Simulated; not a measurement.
# Br6SnRb2, r2SCAN: a self-consistent calculation at fixed positions

Program: an electronic-structure code (development build), plane waves with its own PAW datasets. The cell is a known structure type with other elements put in, at an estimated volume, with no exact symmetry. It was generated, and needn't be a real material.

## Input

Lengths are in Å, energies in eV and positions fractional. Keys for the starting density, mixing and convergence are left out.

```yaml
crystal:
  lattice:
    - [0.12911077, 5.2655048, 5.15188924]
    - [5.40576419, 0.04764533, 5.23335568]
    - [5.23183478, 5.17304082, 0.22157475]
  atoms:
    - { symbol: Br, position: [0.744243, 0.224025, 0.266175] }
    - { symbol: Br, position: [0.319088, 0.712638, 0.228926] }
    - { symbol: Br, position: [0.232599, 0.729242, 0.752083] }
    - { symbol: Br, position: [0.77349, 0.242276, 0.695248] }
    - { symbol: Br, position: [0.231519, 0.204996, 0.804781] }
    - { symbol: Br, position: [0.735295, 0.779823, 0.248152] }
    - { symbol: Sn, position: [0.510761, 0.509275, 0.471145] }
    - { symbol: Rb, position: [0.301201, 0.25063, 0.266906] }
    - { symbol: Rb, position: [0.754617, 0.781154, 0.720149] }
kpoints:
  mp_grid: { grid: [3, 3, 3], shift: [0.5, 0.5, 0.5] }
magnetization:
  spin_polarized: false
scf:
  occupations: { method: fermi_dirac }
  lower_state_search: "off"
hamiltonian:
  pseudopotentials: { kind: paw }
  xc: r2scan
basis:
  ecutwfc: 500
```

## Result

- Free energy: -29362.6686 eV per cell, -3262.5187 eV per atom (its zero depends on the PAW datasets)
- Energy extrapolated to zero smearing: -29362.6685 eV per cell
- Valence electrons: 74
- k-points at the start of the run: 14
- Spin: not polarised

Electrons near each atom are the smooth valence density's integral over a sphere (radii in Å: Br 1.40, Sn 1.40, Rb 1.40). The spheres may overlap, only waves up to 11 Å⁻¹ are summed, and the values aren't ionic charges.

| Atom | Electrons |
|---|---|
| Br 1 | 6.17 |
| Br 2 | 6.30 |
| Br 3 | 6.12 |
| Br 4 | 6.14 |
| Br 5 | 6.08 |
| Br 6 | 6.16 |
| Sn 7 | 12.36 |
| Rb 8 | 7.47 |
| Rb 9 | 7.46 |

Long-wave Fourier components of the smooth valence density, as the integral over the cell of the density times exp(-iG·r), in electrons:

| h k l | d, Å | Re | Im |
|---|---|---|---|
| 1 1 1 | 6.130 | -10.8 | -1.63 |
| 0 1 0 | 6.052 | -8.56 | 0.37 |
| 1 0 0 | 5.928 | -14.7 | 1.63 |
| 0 0 1 | 5.786 | -13.1 | -2.61 |
| 0 1 1 | 5.247 | 7.55 | 3.86 |
| 1 0 1 | 5.194 | 9.31 | 3.01 |
| 1 1 0 | 5.074 | 8.62 | 1.35 |
| 1 2 1 | 3.760 | 11.6 | -4.44 |
| 1 -1 0 | 3.709 | 12.2 | 3.39 |
| 2 1 1 | 3.681 | 10.7 | -1.41 |
| 1 1 2 | 3.673 | 11.3 | -4.33 |
| 0 1 -1 | 3.580 | 11.7 | -2.86 |
| 1 0 -1 | 3.545 | 10.4 | -11.1 |
| 0 2 1 | 3.205 | -7.37 | -0.83 |

This state isn't known to be the ground state.
